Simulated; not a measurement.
# CaB6, a composed functional: a self-consistent calculation at fixed positions

Program: an electronic-structure code (development build), plane waves with its own PAW datasets. The cell matches entry 1011310 of the Crystallography Open Database, at 1.030 times its volume per atom.

## Input

Lengths are in Å, energies in eV and positions fractional. Keys for the starting density, mixing and convergence are left out.

```yaml
crystal:
  lattice:
    - [4.186707, 0.0, 0.0]
    - [0.0, 4.186707, 0.0]
    - [0.0, 0.0, 4.186707]
  atoms:
    - { symbol: Ca, position: [0.5, 0.5, 0.5] }
    - { symbol: B, position: [0.0, 0.0, 0.293] }
    - { symbol: B, position: [0.0, 0.0, 0.707] }
    - { symbol: B, position: [0.293, 0.0, 0.0] }
    - { symbol: B, position: [0.707, 0.0, 0.0] }
    - { symbol: B, position: [0.0, 0.293, 0.0] }
    - { symbol: B, position: [0.0, 0.707, 0.0] }
kpoints:
  mp_grid: { grid: [4, 4, 4], shift: [0.0, 0.0, 0.0] }
magnetization:
  spin_polarized: false
scf:
  occupations: { method: fermi_dirac }
  lower_state_search: "off"
hamiltonian:
  pseudopotentials: { kind: paw }
  xc: { exchange: slater, correlation: lda }
basis:
  ecutwfc: 420
```

## Result

- Free energy: -2673.8350 eV per cell, -381.9764 eV per atom (its zero depends on the PAW datasets)
- Energy extrapolated to zero smearing: -2673.8271 eV per cell
- Valence electrons: 28
- k-points at the start of the run: 10
- Spin: not polarised

Electrons near each atom are the smooth valence density's integral over a sphere (radii in Å: Ca 1.40, B 1.15). The spheres may overlap, only waves up to 11 Å⁻¹ are summed, and the values aren't ionic charges.

| Atom | Electrons |
|---|---|
| Ca 1 | 8.34 |
| B 2 | 3.55 |
| B 3 | 3.55 |
| B 4 | 3.55 |
| B 5 | 3.55 |
| B 6 | 3.55 |
| B 7 | 3.55 |

Long-wave Fourier components of the smooth valence density, as its integral over the cell times exp(-iG·r), in electrons:

| h k l | d, Å | Re | Im |
|---|---|---|---|
| 0 0 1 | 4.187 | 0.16 | 0.00 |
| 0 1 0 | 4.187 | 0.16 | 0.00 |
| 1 0 0 | 4.187 | 0.16 | 0.00 |
| 0 1 1 | 2.960 | 6.79 | 0.00 |
| 0 1 -1 | 2.960 | 6.79 | 0.00 |
| 1 0 1 | 2.960 | 6.79 | 0.00 |
| 1 0 -1 | 2.960 | 6.79 | 0.00 |
| 1 1 0 | 2.960 | 6.79 | 0.00 |
| 1 -1 0 | 2.960 | 6.79 | 0.00 |
| 1 1 1 | 2.417 | -6.12 | 0.00 |
| 1 1 -1 | 2.417 | -6.12 | 0.00 |
| 1 -1 1 | 2.417 | -6.12 | 0.00 |
| 1 -1 -1 | 2.417 | -6.12 | 0.00 |
| 0 0 2 | 2.093 | 5.23 | 0.00 |

This state isn't known to be the ground state.
